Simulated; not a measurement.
# CB2TbRe2, RPBE: a self-consistent calculation at fixed positions

Program: an electronic-structure code (development build), plane waves with its own PAW datasets. The cell is a known structure type with other elements put in, then strained and with its atoms displaced. It was generated, and needn't be a real material.

## Input

Lengths are in Å, energies in eV and positions fractional. Keys for the starting density, mixing and convergence are left out.

```yaml
crystal:
  lattice:
    - [-0.014724, 3.606173, -0.011672]
    - [3.632854, -0.014724, -0.007039]
    - [1.81943, 1.812913, -5.369174]
  atoms:
    - { symbol: C, position: [0.01505, 0.972138, 0.018299] }
    - { symbol: B, position: [0.132805, 0.138484, 0.706633] }
    - { symbol: B, position: [0.836092, 0.837167, 0.295825] }
    - { symbol: Tb, position: [0.491326, 0.497292, 0.981702] }
    - { symbol: Re, position: [0.767013, 0.286481, 0.499473] }
    - { symbol: Re, position: [0.226917, 0.751045, 0.507301] }
kpoints:
  mp_grid: { grid: [5, 5, 4], shift: [0.5, 0.0, 0.5] }
magnetization:
  spin_polarized: false
scf:
  occupations: { method: fermi_dirac }
  lower_state_search: "off"
hamiltonian:
  pseudopotentials: { kind: paw }
  xc: rpbe
basis:
  ecutwfc: 420
```

## Result

- Free energy: -32276.4541 eV per cell, -5379.4090 eV per atom (its zero depends on the PAW datasets)
- Energy extrapolated to zero smearing: -32276.0717 eV per cell
- Valence electrons: 59
- k-points at the start of the run: 50
- Spin: not polarised

Electrons near each atom are the smooth valence density's integral over a sphere (radii in Å: C 1.06, B 1.15, Tb 1.40, Re 1.40). The spheres may overlap, only waves up to 11 Å⁻¹ are summed, and the values aren't ionic charges.

| Atom | Electrons |
|---|---|
| C 1 | 4.03 |
| B 2 | 3.69 |
| B 3 | 3.97 |
| Tb 4 | 17.02 |
| Re 5 | 14.60 |
| Re 6 | 14.55 |

Long-wave Fourier components of the smooth valence density, as its integral over the cell times exp(-iG·r), in electrons:

| h k l | d, Å | Re | Im |
|---|---|---|---|
| 0 0 1 | 5.360 | -6.68 | 1.99 |
| 0 1 1 | 3.445 | -6.25 | -1.63 |
| 0 1 0 | 3.437 | -10.3 | 0.67 |
| 1 0 1 | 3.425 | -9.86 | -2.57 |
| 1 0 0 | 3.411 | -5.69 | -0.70 |
| 0 0 2 | 2.680 | 24.8 | 1.32 |
| 1 -1 0 | 2.570 | 0.69 | -2.00 |
| 0 1 2 | 2.552 | -10.8 | -2.63 |
| 1 1 1 | 2.549 | 0.86 | 3.83 |
| 1 0 2 | 2.546 | -8.82 | -3.71 |
| 0 1 -1 | 2.542 | -8.37 | 1.22 |
| 1 0 -1 | 2.530 | -12.2 | 0.35 |
| 1 -1 1 | 2.319 | 21.8 | 2.06 |
| 1 -1 -1 | 2.316 | 21.9 | 0.94 |

This state isn't known to be the ground state.
